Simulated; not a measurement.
# Mn2Dy, PBE: a self-consistent calculation at fixed positions

Program: an electronic-structure code (development build), plane waves with its own PAW datasets. The cell is a known structure type with other elements put in, at an estimated volume. It was generated, and needn't be a real material.

## Input

Lengths are in Å, energies in eV and positions fractional. Keys for the starting density, mixing and convergence are left out.

```yaml
crystal:
  lattice:
    - [4.034357, 0.0, 0.0]
    - [-2.017178, 3.493856, 0.0]
    - [0.0, 0.0, 3.932948]
  atoms:
    - { symbol: Mn, position: [0.3333, 0.6667, 0.5], spin: 2.93, spin_axis: [0.01137, -0.25429, -0.96706] }
    - { symbol: Mn, position: [0.6666, 0.3333, 0.5], spin: 2.93, spin_axis: [0.20414, 0.57208, -0.79439] }
    - { symbol: Dy, position: [0.0, 0.0, 0.0] }
kpoints:
  mp_grid: { grid: [5, 5, 5], shift: [0.0, 0.0, 0.5] }
magnetization:
  noncollinear: true
  spin_orbit: false
scf:
  occupations: { method: fermi_dirac }
hamiltonian:
  pseudopotentials: { kind: paw }
  xc: pbe
basis:
  ecutwfc: 420
```

## Result

The moments were held by a constraint that the input above leaves out: spin_locking {"lock_directions": true}.

- Free energy: -18401.9471 eV per cell, -6133.9824 eV per atom (its zero depends on the PAW datasets)
- Energy extrapolated to zero smearing: -18401.7984 eV per cell
- Valence electrons: 50
- k-points at the start of the run: 27
- Spin: spinor wavefunctions
- Total spin moment of the cell: about (-0.4, -0.6, 3.0) μB

Electrons near each atom are the smooth valence density's integral over a sphere (radii in Å: Mn 1.40, Dy 1.40). The spheres may overlap, only waves up to 11 Å⁻¹ are summed, and the values aren't ionic charges. The spin moments are the program's own, under a smooth weight round each atom that overlaps its neighbours', so an atom can show some of a neighbour's spin and they needn't add up to the total.

| Atom | Electrons | Spin moment (x, y, z), μB |
|---|---|---|
| Mn 1 | 14.71 | 0.01, -0.23, -0.92 |
| Mn 2 | 14.71 | 0.19, 0.53, -0.77 |
| Dy 3 | 17.81 | -0.56, -0.83, 4.60 |

Long-wave Fourier components of the smooth valence density, as the integral over the cell of the density times exp(-iG·r), in electrons:

| h k l | d, Å | Re | Im |
|---|---|---|---|
| 0 0 1 | 3.933 | -9.15 | 0.00 |
| 0 1 0 | 3.494 | 2.55 | 0.00 |
| 1 0 0 | 3.494 | 2.55 | 0.00 |
| 1 -1 0 | 3.494 | 2.55 | 0.00 |
| 0 1 1 | 2.612 | 20.7 | 0.00 |
| 0 1 -1 | 2.612 | 20.7 | 0.00 |
| 1 0 1 | 2.612 | 20.7 | 0.00 |
| 1 0 -1 | 2.612 | 20.7 | 0.00 |
| 1 -1 1 | 2.612 | 20.7 | 0.00 |
| 1 -1 -1 | 2.612 | 20.7 | 0.00 |
| 1 1 0 | 2.017 | 23.6 | 0.00 |
| 1 -2 0 | 2.017 | 23.6 | 0.00 |
| 2 -1 0 | 2.017 | 23.6 | 0.01 |
| 0 0 2 | 1.966 | 23.1 | 0.00 |

An open f shell has many self-consistent states, and a run often ends in a higher one.
